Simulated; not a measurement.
# Mo2InO8Na, PBE: a self-consistent calculation at fixed positions

Program: an electronic-structure code (development build), plane waves with its own PAW datasets. The cell is a known structure type with other elements put in, then strained and with its atoms displaced. It was generated, and needn't be a real material.

## Input

Lengths are in Å, energies in eV and positions fractional. Keys for the starting density, mixing and convergence are left out.

```yaml
crystal:
  lattice:
    - [5.596235, -0.008334, 0.004841]
    - [-2.805335, 4.858632, 0.010189]
    - [0.006344, 0.019081, 7.353225]
  atoms:
    - { symbol: Mo, position: [0.310197, 0.639009, 0.24452] }
    - { symbol: Mo, position: [0.67428, 0.31956, 0.750097] }
    - { symbol: In, position: [0.975371, 0.004444, 0.010322] }
    - { symbol: O, position: [0.326096, 0.668066, 0.491612] }
    - { symbol: O, position: [0.671035, 0.341773, 0.490246] }
    - { symbol: Na, position: [0.99039, 0.966951, 0.503053] }
    - { symbol: O, position: [0.138755, 0.27904, 0.167046] }
    - { symbol: O, position: [0.711454, 0.857345, 0.167283] }
    - { symbol: O, position: [0.161343, 0.844841, 0.183801] }
    - { symbol: O, position: [0.287485, 0.145086, 0.820012] }
    - { symbol: O, position: [0.889036, 0.706707, 0.81949] }
    - { symbol: O, position: [0.834305, 0.127195, 0.828361] }
kpoints:
  mp_grid: { grid: [4, 4, 3], shift: [0.0, 0.0, 0.5] }
magnetization:
  spin_polarized: false
scf:
  occupations: { method: fermi_dirac }
  lower_state_search: "off"
hamiltonian:
  pseudopotentials: { kind: paw }
  xc: pbe
basis:
  ecutwfc: 420
```

## Result

- Free energy: -21532.1133 eV per cell, -1794.3428 eV per atom (its zero depends on the PAW datasets)
- Energy extrapolated to zero smearing: -21532.1133 eV per cell
- Valence electrons: 98
- k-points at the start of the run: 26
- Spin: not polarised

Electrons near each atom are the smooth valence density's integral over a sphere (radii in Å: Mo 1.40, In 1.40, O 0.95, Na 1.40). The spheres may overlap, only waves up to 11 Å⁻¹ are summed, and the values aren't ionic charges.

| Atom | Electrons |
|---|---|
| Mo 1 | 13.53 |
| Mo 2 | 13.21 |
| In 3 | 13.40 |
| O 4 | 5.57 |
| O 5 | 5.51 |
| Na 6 | 8.10 |
| O 7 | 5.88 |
| O 8 | 5.83 |
| O 9 | 5.74 |
| O 10 | 5.64 |
| O 11 | 5.64 |
| O 12 | 5.84 |

Long-wave Fourier components of the smooth valence density, as its integral over the cell times exp(-iG·r), in electrons:

| h k l | d, Å | Re | Im |
|---|---|---|---|
| 0 0 1 | 7.353 | 7.72 | -0.97 |
| 1 -1 0 | 4.855 | 9.27 | 0.94 |
| 0 1 0 | 4.854 | 11.8 | 0.49 |
| 1 0 0 | 4.842 | 14.5 | 0.99 |
| 0 1 1 | 4.061 | 33.3 | 0.16 |
| 1 -1 -1 | 4.053 | -11.3 | 5.49 |
| 1 0 1 | 4.052 | -11.5 | 0.36 |
| 1 -1 1 | 4.049 | 33.2 | 2.57 |
| 0 1 -1 | 4.042 | -9.30 | -3.84 |
| 1 0 -1 | 4.037 | 33.5 | 1.34 |
| 0 0 2 | 3.677 | -9.84 | -1.34 |
| 0 1 2 | 2.938 | 16.1 | 0.39 |
| 1 0 2 | 2.934 | 6.17 | 1.51 |
| 1 -1 -2 | 2.933 | 7.48 | 3.57 |

This state isn't known to be the ground state.
